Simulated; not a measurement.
# Pt2LiAlF6, a composed functional: a self-consistent calculation at fixed positions

Program: an electronic-structure code (development build), plane waves with its own PAW datasets. The cell is a slab in vacuum. It was generated, and needn't be a real material.

## Input

Lengths are in Å, energies in eV and positions fractional. Keys for the starting density, mixing and convergence are left out.

```yaml
crystal:
  lattice:
    - [4.820977, 0.0, 0.0]
    - [2.45515, 4.260683, 0.0]
    - [0.0, 0.0, 20.14621578]
  atoms:
    - { symbol: Pt, position: [0.429132, 0.303168, 0.46317736] }
    - { symbol: Pt, position: [0.068744, 0.022611, 0.5657339] }
    - { symbol: Li, position: [0.694893, 0.714697, 0.51887454] }
    - { symbol: Al, position: [0.009302, 0.038932, 0.42191547] }
    - { symbol: F, position: [0.359037, 0.894305, 0.45693534] }
    - { symbol: F, position: [0.611301, 0.483268, 0.57039679] }
    - { symbol: F, position: [0.092263, 0.492429, 0.57109397] }
    - { symbol: F, position: [0.874276, 0.847996, 0.46153809] }
    - { symbol: F, position: [0.881633, 0.344172, 0.46672777] }
    - { symbol: F, position: [0.532716, 0.086599, 0.57808454] }
kpoints:
  mp_grid: { grid: [4, 4, 1], shift: [0.5, 0.0, 0.0] }
magnetization:
  spin_polarized: false
scf:
  occupations: { method: fermi_dirac, width: 0.0432 }
  lower_state_search: "off"
hamiltonian:
  pseudopotentials: { kind: paw }
  xc:
    exchange: { pbe: { weight: 1.0, kappa: 0.847, mu: 0.1515 } }
    correlation: pbe
efield:
  axis: 3
  dipole_correction: true
basis:
  ecutwfc: 420
```

## Result

- Free energy: -30362.3400 eV per cell, -3036.2340 eV per atom (its zero depends on the PAW datasets)
- Energy extrapolated to zero smearing: -30362.3099 eV per cell
- Valence electrons: 84
- k-points at the start of the run: 8
- Spin: not polarised

Electrons near each atom are the smooth valence density's integral over a sphere (radii in Å: Pt 1.40, Li 1.40, Al 1.40, F 0.96). The spheres may overlap, only waves up to 11 Å⁻¹ are summed, and the values aren't ionic charges.

| Atom | Electrons |
|---|---|
| Pt 1 | 16.76 |
| Pt 2 | 16.44 |
| Li 3 | 5.27 |
| Al 4 | 5.80 |
| F 5 | 6.83 |
| F 6 | 6.64 |
| F 7 | 6.59 |
| F 8 | 6.85 |
| F 9 | 6.85 |
| F 10 | 6.59 |

Long-wave Fourier components of the smooth valence density, as its integral over the cell times exp(-iG·r), in electrons:

| h k l | d, Å | Re | Im |
|---|---|---|---|
| 0 0 1 | 20.146 | -78.0 | 6.44 |
| 0 0 2 | 10.073 | 61.6 | -10.4 |
| 0 0 3 | 6.715 | -38.9 | 10.2 |
| 0 0 4 | 5.037 | 15.0 | -5.29 |
| 0 1 0 | 4.261 | 7.38 | -13.6 |
| 1 1 0 | 4.215 | 4.04 | 2.57 |
| 1 0 0 | 4.177 | -0.49 | -3.81 |
| 0 1 1 | 4.168 | -6.15 | 14.2 |
| 0 1 -1 | 4.168 | -6.95 | 11.0 |
| 1 1 1 | 4.125 | -0.75 | -0.48 |
| 1 1 -1 | 4.125 | -6.32 | -4.51 |
| 1 0 1 | 4.090 | 1.13 | 6.98 |
| 1 0 -1 | 4.090 | 0.25 | -0.22 |
| 0 0 5 | 4.029 | 5.62 | -3.42 |

This state isn't known to be the ground state.
